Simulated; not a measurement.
# Cl2H2Y2, a composed functional: a self-consistent calculation at fixed positions

Program: an electronic-structure code (development build), plane waves with its own PAW datasets. The cell is a known structure type with other elements put in, then strained and with its atoms displaced. It was generated, and needn't be a real material.

## Input

Lengths are in Å, energies in eV and positions fractional. Keys for the starting density, mixing and convergence are left out.

```yaml
crystal:
  lattice:
    - [3.856973, 3.0e-06, -0.005959]
    - [3.0e-06, 3.862936, 0.032905]
    - [-0.0106, 0.058526, 6.86218]
  atoms:
    - { symbol: Cl, position: [0.22225, 0.264755, 0.634417] }
    - { symbol: Cl, position: [0.769955, 0.787884, 0.363767] }
    - { symbol: H, position: [0.731235, 0.26548, 0.999789] }
    - { symbol: H, position: [0.26852, 0.748383, 0.97486] }
    - { symbol: "Y", position: [0.255672, 0.254962, 0.192138] }
    - { symbol: "Y", position: [0.733026, 0.758823, 0.821653] }
kpoints:
  mp_grid: { grid: [5, 5, 3], shift: [0.5, 0.5, 0.0] }
magnetization:
  spin_polarized: false
scf:
  occupations: { method: fermi_dirac }
  lower_state_search: "off"
hamiltonian:
  pseudopotentials: { kind: paw }
  xc: { exchange: r2scan, correlation: pbe }
basis:
  ecutwfc: 500
```

## Result

- Free energy: -9925.8383 eV per cell, -1654.3064 eV per atom (its zero depends on the PAW datasets)
- Energy extrapolated to zero smearing: -9925.7643 eV per cell
- Valence electrons: 38
- k-points at the start of the run: 38
- Spin: not polarised

Electrons near each atom are the smooth valence density's integral over a sphere (radii in Å: Cl 1.28, H 0.66, Y 1.40). The spheres may overlap, only waves up to 11 Å⁻¹ are summed, and the values aren't ionic charges.

| Atom | Electrons |
|---|---|
| Cl 1 | 6.29 |
| Cl 2 | 6.29 |
| H 3 | 0.68 |
| H 4 | 0.69 |
| Y 5 | 8.80 |
| Y 6 | 8.84 |

Long-wave Fourier components of the smooth valence density, as its integral over the cell times exp(-iG·r), in electrons:

| h k l | d, Å | Re | Im |
|---|---|---|---|
| 0 0 1 | 6.861 | 1.16 | -0.20 |
| 0 1 0 | 3.862 | 0.74 | -0.12 |
| 1 0 0 | 3.857 | 0.22 | -0.02 |
| 0 0 2 | 3.431 | -7.52 | 0.97 |
| 0 1 1 | 3.391 | -5.34 | 0.00 |
| 1 0 -1 | 3.367 | 3.19 | 0.72 |
| 1 0 1 | 3.358 | -5.94 | 0.24 |
| 0 1 -1 | 3.342 | 4.46 | 1.13 |
| 1 1 0 | 2.729 | -13.8 | 0.84 |
| 1 -1 0 | 2.729 | 13.9 | 1.82 |
| 0 1 2 | 2.587 | -12.1 | 1.64 |
| 1 0 -2 | 2.567 | 11.4 | 0.93 |
| 1 0 2 | 2.559 | -11.1 | 0.10 |
| 1 -1 -1 | 2.548 | -0.48 | -0.06 |

This state isn't known to be the ground state.
